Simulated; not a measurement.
# Pb2Li2Pd4Sc2Pt6, a composed functional: a self-consistent calculation at fixed positions

Program: an electronic-structure code (development build), plane waves with its own PAW datasets. The cell is a stack of two films. It was generated, and needn't be a real material.

## Input

Lengths are in Å, energies in eV and positions fractional. Keys for the starting density, mixing and convergence are left out.

```yaml
crystal:
  lattice:
    - [4.148058, 0.002864, -0.002367]
    - [-1.100024, 3.848489, 0.004202]
    - [-0.009048, 0.014701, 15.806012]
  atoms:
    - { symbol: Pb, position: [0.295891, 0.764512, 0.156054] }
    - { symbol: Pb, position: [0.604915, 0.386701, 0.3885] }
    - { symbol: Li, position: [0.686073, 0.438282, 0.02417] }
    - { symbol: Li, position: [0.980194, 0.082689, 0.272941] }
    - { symbol: Pd, position: [0.640372, 0.385722, 0.203089] }
    - { symbol: Pd, position: [0.969772, 0.058675, 0.445237] }
    - { symbol: Pd, position: [0.984202, 0.053881, 0.082706] }
    - { symbol: Pd, position: [0.284362, 0.693534, 0.326083] }
    - { symbol: Sc, position: [0.385114, 0.109578, 0.560757] }
    - { symbol: Sc, position: [0.344385, 0.083367, 0.786514] }
    - { symbol: Pt, position: [0.848164, 0.095281, 0.6699] }
    - { symbol: Pt, position: [0.834304, 0.105792, 0.911535] }
    - { symbol: Pt, position: [0.8785, 0.610127, 0.556614] }
    - { symbol: Pt, position: [0.830904, 0.58172, 0.782263] }
    - { symbol: Pt, position: [0.334869, 0.573099, 0.685919] }
    - { symbol: Pt, position: [0.364483, 0.559795, 0.905256] }
kpoints:
  mp_grid: { grid: [5, 5, 2], shift: [0.5, 0.5, 0.0] }
magnetization:
  spin_polarized: false
scf:
  occupations: { method: fermi_dirac, width: 0.0359 }
  lower_state_search: "off"
hamiltonian:
  pseudopotentials: { kind: paw }
  xc:
    exchange: { pbe: { weight: 1.0, kappa: 0.782, mu: 0.1257 } }
    correlation: pbesol
basis:
  ecutwfc: 420
```

## Result

- Free energy: -130105.8053 eV per cell, -8131.6128 eV per atom (its zero depends on the PAW datasets)
- Energy extrapolated to zero smearing: -130105.7851 eV per cell
- Valence electrons: 236
- k-points at the start of the run: 26
- Spin: not polarised

Electrons near each atom are the smooth valence density's integral over a sphere (radii in Å: Pb 1.40, Li 1.40, Pd 1.40, Sc 1.40, Pt 1.40). The spheres may overlap, only waves up to 11 Å⁻¹ are summed, and the values aren't ionic charges.

| Atom | Electrons |
|---|---|
| Pb 1 | 12.52 |
| Pb 2 | 12.56 |
| Li 3 | 3.21 |
| Li 4 | 3.23 |
| Pd 5 | 17.49 |
| Pd 6 | 17.69 |
| Pd 7 | 17.50 |
| Pd 8 | 17.63 |
| Sc 9 | 10.12 |
| Sc 10 | 10.27 |
| Pt 11 | 17.50 |
| Pt 12 | 17.14 |
| Pt 13 | 17.29 |
| Pt 14 | 17.37 |
| Pt 15 | 17.54 |
| Pt 16 | 17.15 |

Long-wave Fourier components of the smooth valence density, as its integral over the cell times exp(-iG·r), in electrons:

| h k l | d, Å | Re | Im |
|---|---|---|---|
| 0 0 1 | 15.806 | -11.0 | 18.0 |
| 0 0 2 | 7.903 | -16.1 | -1.15 |
| 0 0 3 | 5.269 | -7.15 | -1.83 |
| 1 0 0 | 3.989 | 11.6 | 10.3 |
| 0 0 4 | 3.951 | -23.2 | 17.0 |
| 1 0 -1 | 3.868 | 4.32 | -8.70 |
| 1 0 1 | 3.867 | -14.0 | 5.31 |
| 0 1 0 | 3.849 | -7.53 | -3.08 |
| 0 1 1 | 3.741 | 3.67 | -6.26 |
| 0 1 -1 | 3.738 | 2.78 | -0.16 |
| 1 0 -2 | 3.562 | 19.7 | 18.5 |
| 1 0 2 | 3.560 | 27.2 | -0.52 |
| 0 1 2 | 3.463 | 24.5 | -19.9 |
| 0 1 -2 | 3.458 | 24.6 | -2.10 |

This state isn't known to be the ground state.
